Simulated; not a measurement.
# Cr4Si2O8, PBE +U: a self-consistent calculation at fixed positions

Program: an electronic-structure code (development build), plane waves with its own PAW datasets. The cell matches entry 9006276 of the Crystallography Open Database, at 1.048 times its volume per atom.

## Input

Lengths are in Å, energies in eV and positions fractional. Keys for the starting density, mixing and convergence are left out.

```yaml
crystal:
  lattice:
    - [0.0, 5.67325683, 4.87273281]
    - [2.89631215, 0.0, 4.87273281]
    - [2.89631215, 5.67325683, 0.0]
  atoms:
    - { symbol: Cr, position: [0.4816, 0.4816, 0.7684], spin: 3.0 }
    - { symbol: Cr, position: [0.7684, 0.7684, 0.4816], spin: 3.0 }
    - { symbol: Cr, position: [0.5184, 0.5184, 0.2316], spin: -3.0 }
    - { symbol: Cr, position: [0.2316, 0.2316, 0.5184], spin: -3.0 }
    - { symbol: Si, position: [0.125, 0.125, 0.125] }
    - { symbol: Si, position: [0.875, 0.875, 0.875] }
    - { symbol: O, position: [0.3229, 0.1401, 0.7747] }
    - { symbol: O, position: [0.1401, 0.3229, 0.2623] }
    - { symbol: O, position: [0.2623, 0.7747, 0.1401] }
    - { symbol: O, position: [0.7747, 0.2623, 0.3229] }
    - { symbol: O, position: [0.6771, 0.8599, 0.2253] }
    - { symbol: O, position: [0.8599, 0.6771, 0.7377] }
    - { symbol: O, position: [0.7377, 0.2253, 0.8599] }
    - { symbol: O, position: [0.2253, 0.7377, 0.6771] }
kpoints:
  mp_grid: { grid: [4, 4, 4], shift: [0.0, 0.5, 0.5] }
magnetization:
  spin_polarized: true
scf:
  occupations: { method: fermi_dirac }
hamiltonian:
  pseudopotentials: { kind: paw }
  xc: pbe
  hubbard:
    projectors: all-electron-ortho-atomic
    sites: [{ species: Cr, l: d, u_eff: 5.4 }]
basis:
  ecutwfc: 420
```

## Result

- Free energy: -19322.3591 eV per cell, -1380.1685 eV per atom (its zero depends on the PAW datasets)
- Energy extrapolated to zero smearing: -19322.3591 eV per cell
- Valence electrons: 112
- k-points at the start of the run: 32 (the crystal's symmetry wasn't imposed)
- Spin: collinear
- Total spin moment of the cell: about 0.0 μB

Electrons near each atom are the smooth valence density's integral over a sphere (radii in Å: Cr 1.40, Si 1.40, O 0.95). The spheres may overlap, only waves up to 11 Å⁻¹ are summed, and the values aren't ionic charges. The spin moments are the program's own, from other spheres that don't overlap.

| Atom | Electrons | Spin moment, μB |
|---|---|---|
| Cr 1 | 13.22 | -3.09 |
| Cr 2 | 13.22 | 3.09 |
| Cr 3 | 13.22 | -3.09 |
| Cr 4 | 13.22 | 3.09 |
| Si 5 | 6.69 | 0.00 |
| Si 6 | 6.69 | 0.00 |
| O 7 | 5.84 | -0.04 |
| O 8 | 5.84 | -0.04 |
| O 9 | 5.84 | 0.04 |
| O 10 | 5.84 | 0.04 |
| O 11 | 5.84 | -0.04 |
| O 12 | 5.84 | -0.04 |
| O 13 | 5.84 | 0.04 |
| O 14 | 5.84 | 0.04 |

Long-wave Fourier components of the smooth valence density, as its integral over the cell times exp(-iG·r), in electrons:

| h k l | d, Å | Re | Im |
|---|---|---|---|
| 0 0 1 | 4.560 | -14.1 | 0.00 |
| 0 1 0 | 4.560 | -14.1 | 0.00 |
| 1 0 0 | 4.560 | -14.1 | 0.00 |
| 1 1 1 | 4.560 | 14.1 | 0.00 |
| 0 1 -1 | 3.696 | -1.13 | 0.00 |
| 2 1 1 | 3.696 | 1.13 | 0.00 |
| 1 0 2 | 3.012 | 0.03 | 0.00 |
| 1 -1 1 | 3.012 | -0.03 | 0.00 |
| 2 0 1 | 3.012 | 0.03 | 0.00 |
| 2 1 2 | 3.012 | 0.03 | 0.00 |
| 2 0 2 | 2.837 | -25.9 | 0.00 |
| 1 1 -1 | 2.749 | 27.7 | 0.00 |
| 1 2 0 | 2.749 | -27.7 | 0.00 |
| 2 1 0 | 2.749 | -27.7 | 0.00 |

This state isn't known to be the ground state.
